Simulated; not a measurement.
# O6W2, LDA with spin-orbit coupling: a self-consistent calculation at fixed positions

Program: an electronic-structure code (development build), plane waves with its own PAW datasets. The cell is strained, with displaced atoms. It was generated, and needn't be a real material.

## Input

Lengths are in Å, energies in eV and positions fractional. Keys for the starting density, mixing and convergence are left out.

```yaml
crystal:
  lattice:
    - [5.5103426, -0.00631403, -0.00161235]
    - [-0.00631403, 5.51874721, -0.00596911]
    - [-0.00108641, -0.00402201, 3.70825877]
  atoms:
    - { symbol: O, position: [0.26994386, 0.24556589, 0.48170094] }
    - { symbol: O, position: [0.75227953, 0.75646671, 0.51544653] }
    - { symbol: W, position: [0.23292858, 0.25314176, 0.9270313], spin: 1, spin_axis: [-0.00029, -0.00108, 1.0] }
    - { symbol: W, position: [0.73312558, 0.74059421, 0.0805679], spin: 1, spin_axis: [-0.00029, -0.00108, 1.0] }
    - { symbol: O, position: [0.00879339, 0.01361634, 0.98740129] }
    - { symbol: O, position: [0.51024665, 0.01973271, 0.96319291] }
    - { symbol: O, position: [0.47929237, 0.50456038, 0.99971969] }
    - { symbol: O, position: [0.0011802, 0.49954452, 0.99827295] }
kpoints:
  mp_grid: { grid: [3, 3, 5], shift: [0.5, 0.0, 0.0] }
magnetization:
  noncollinear: true
  spin_orbit: true
scf:
  occupations: { method: gaussian, width: 0.0266 }
hamiltonian:
  pseudopotentials: { kind: paw_fr }
  xc: lda
basis:
  ecutwfc: 420
```

## Result

- Free energy: -23638.8121 eV per cell, -2954.8515 eV per atom (its zero depends on the PAW datasets)
- Energy extrapolated to zero smearing: -23638.8121 eV per cell
- Valence electrons: 64
- k-points at the start of the run: 45
- Spin: spinor wavefunctions, with every site's spin moment under 0.01 μB

Electrons near each atom are the smooth valence density's integral over a sphere (radii in Å: O 0.95, W 1.40). The spheres may overlap, only waves up to 11 Å⁻¹ are summed, and the values aren't ionic charges.

| Atom | Electrons |
|---|---|
| O 1 | 5.94 |
| O 2 | 5.98 |
| W 3 | 14.02 |
| W 4 | 13.58 |
| O 5 | 5.71 |
| O 6 | 5.65 |
| O 7 | 5.71 |
| O 8 | 5.72 |

Long-wave Fourier components of the smooth valence density, as its integral over the cell times exp(-iG·r), in electrons:

| h k l | d, Å | Re | Im |
|---|---|---|---|
| 0 1 0 | 5.519 | -0.49 | -1.11 |
| 1 0 0 | 5.510 | -0.58 | -0.73 |
| 1 -1 0 | 3.904 | 27.7 | 1.64 |
| 1 1 0 | 3.895 | -27.7 | -0.76 |
| 0 0 1 | 3.708 | 25.1 | 1.16 |
| 0 1 -1 | 3.081 | -7.03 | -2.45 |
| 1 0 -1 | 3.077 | -5.14 | -0.93 |
| 1 0 1 | 3.076 | 6.47 | -0.61 |
| 0 1 1 | 3.075 | 5.03 | 0.52 |
| 0 2 0 | 2.759 | -4.62 | -2.41 |
| 2 0 0 | 2.755 | -4.25 | -1.65 |
| 1 -1 1 | 2.690 | 2.65 | 1.08 |
| 1 1 -1 | 2.688 | -2.31 | -1.17 |
| 1 -1 -1 | 2.687 | 3.12 | 3.09 |

This state isn't known to be the ground state.
